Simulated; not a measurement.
# O, PBE: a self-consistent calculation at fixed positions

Program: an electronic-structure code (development build), plane waves with its own PAW datasets. The system is an isolated atom, molecule or cluster in a periodic box.

## Input

Lengths are in Å, energies in eV and positions fractional. Keys for the starting density, mixing and convergence are left out.

```yaml
crystal:
  lattice:
    - [9.711556, 0.0, 0.0]
    - [0.0, 9.128975, 0.0]
    - [0.0, 0.0, 11.752861]
  atoms:
    - { symbol: O, position: [0.287034, 0.077979, 0.515542] }
kpoints:
  mp_grid: { grid: [1, 1, 1], shift: [0.0, 0.0, 0.0] }
magnetization:
  spin_polarized: false
scf:
  occupations: { method: gaussian, width: 0.0102 }
  lower_state_search: "off"
hamiltonian:
  pseudopotentials: { kind: paw }
  xc: pbe
basis:
  ecutwfc: 420
```

## Result

- Free energy: -559.9732 eV per cell, -559.9732 eV per atom (its zero depends on the PAW datasets)
- Energy extrapolated to zero smearing: -559.9654 eV per cell
- Valence electrons: 6
- k-points at the start of the run: 1
- Spin: not polarised

Electrons near each atom are the smooth valence density's integral over a sphere (radii in Å: O 0.95). The spheres may overlap, only waves up to 11 Å⁻¹ are summed, and the values aren't ionic charges.

| Atom | Electrons |
|---|---|
| O 1 | 5.00 |

Long-wave Fourier components of the smooth valence density, as its integral over the cell times exp(-iG·r), in electrons:

| h k l | d, Å | Re | Im |
|---|---|---|---|
| 0 0 1 | 11.753 | -5.82 | 0.57 |
| 1 0 0 | 9.712 | -1.33 | -5.62 |
| 0 1 0 | 9.129 | 5.07 | -2.71 |
| 1 0 1 | 7.486 | 1.83 | 5.33 |
| 1 0 -1 | 7.486 | 0.76 | 5.58 |
| 0 1 1 | 7.210 | -4.67 | 3.11 |
| 0 1 -1 | 7.210 | -5.18 | 2.14 |
| 1 1 0 | 6.652 | -3.67 | -4.16 |
| 1 -1 0 | 6.652 | 1.41 | -5.36 |
| 0 0 2 | 5.876 | 5.32 | -1.05 |
| 1 1 1 | 5.789 | 3.95 | 3.69 |
| 1 1 -1 | 5.789 | 3.16 | 4.38 |
| 1 -1 1 | 5.789 | -0.86 | 5.34 |
| 1 -1 -1 | 5.789 | -1.88 | 5.07 |

This state isn't known to be the ground state.
